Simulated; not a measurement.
# Fe7Mo6N, PBE: a self-consistent calculation at fixed positions

Program: an electronic-structure code (development build), plane waves with its own PAW datasets. The cell is a crystal's, with a point defect. It was generated, and needn't be a real material.

## Input

Lengths are in Å, energies in eV and positions fractional. Keys for the starting density, mixing and convergence are left out.

```yaml
crystal:
  lattice:
    - [4.842742, -0.001847, 0.00947]
    - [-2.422971, 4.205084, -0.011701]
    - [-2.404587, 1.387602, 8.860204]
  atoms:
    - { symbol: Fe, position: [0.042545, 0.016026, 0.006046] }
    - { symbol: Fe, position: [0.598021, 0.943516, 0.779526] }
    - { symbol: Fe, position: [0.044953, 0.900683, 0.77265] }
    - { symbol: Fe, position: [0.070584, 0.416534, 0.766423] }
    - { symbol: Fe, position: [0.890438, 0.565653, 0.206541] }
    - { symbol: Fe, position: [0.952174, 0.068686, 0.227948] }
    - { symbol: Fe, position: [0.437443, 0.127645, 0.225449] }
    - { symbol: Mo, position: [0.136451, 0.799891, 0.509863] }
    - { symbol: Mo, position: [0.888237, 0.210892, 0.501232] }
    - { symbol: Mo, position: [0.35262, 0.656627, 0.053597] }
    - { symbol: Mo, position: [0.636615, 0.339917, 0.943927] }
    - { symbol: Mo, position: [0.467374, 0.563325, 0.370238] }
    - { symbol: Mo, position: [0.573613, 0.455344, 0.636761] }
    - { symbol: "N", position: [0.544308, 0.102391, 0.58691] }
kpoints:
  mp_grid: { grid: [4, 4, 2], shift: [0.0, 0.0, 0.5] }
magnetization:
  spin_polarized: false
scf:
  occupations: { method: fermi_dirac, width: 0.0338 }
  lower_state_search: "off"
hamiltonian:
  pseudopotentials: { kind: paw }
  xc: pbe
basis:
  ecutwfc: 420
```

## Result

- Free energy: -61479.5866 eV per cell, -4391.3990 eV per atom (its zero depends on the PAW datasets)
- Energy extrapolated to zero smearing: -61479.5435 eV per cell
- Valence electrons: 201
- k-points at the start of the run: 16
- Spin: not polarised

Electrons near each atom are the smooth valence density's integral over a sphere (radii in Å: Fe 1.40, Mo 1.40, N 1.02). The spheres may overlap, only waves up to 11 Å⁻¹ are summed, and the values aren't ionic charges.

| Atom | Electrons |
|---|---|
| Fe 1 | 16.15 |
| Fe 2 | 16.72 |
| Fe 3 | 16.19 |
| Fe 4 | 16.24 |
| Fe 5 | 16.17 |
| Fe 6 | 16.13 |
| Fe 7 | 16.21 |
| Mo 8 | 13.15 |
| Mo 9 | 13.24 |
| Mo 10 | 12.50 |
| Mo 11 | 12.56 |
| Mo 12 | 12.82 |
| Mo 13 | 13.51 |
| N 14 | 5.65 |

Long-wave Fourier components of the smooth valence density, as its integral over the cell times exp(-iG·r), in electrons:

| h k l | d, Å | Re | Im |
|---|---|---|---|
| 0 0 1 | 8.867 | 7.58 | 3.76 |
| 0 0 2 | 4.434 | -26.3 | -9.15 |
| 0 1 0 | 4.155 | 12.9 | -6.99 |
| 1 0 0 | 4.145 | 16.4 | 4.06 |
| 1 -1 -1 | 4.143 | 16.7 | 5.89 |
| 1 -1 0 | 4.009 | 1.32 | -8.24 |
| 0 1 1 | 4.005 | 5.60 | 3.29 |
| 1 0 -1 | 3.999 | 7.86 | -4.61 |
| 0 1 -1 | 3.559 | 13.7 | -2.27 |
| 1 0 1 | 3.551 | 5.30 | -1.18 |
| 1 -1 -2 | 3.542 | 15.3 | -3.00 |
| 1 -1 1 | 3.304 | -2.26 | -11.1 |
| 0 1 2 | 3.293 | -7.83 | 3.45 |
| 1 0 -2 | 3.291 | -5.70 | -5.72 |

This state isn't known to be the ground state.
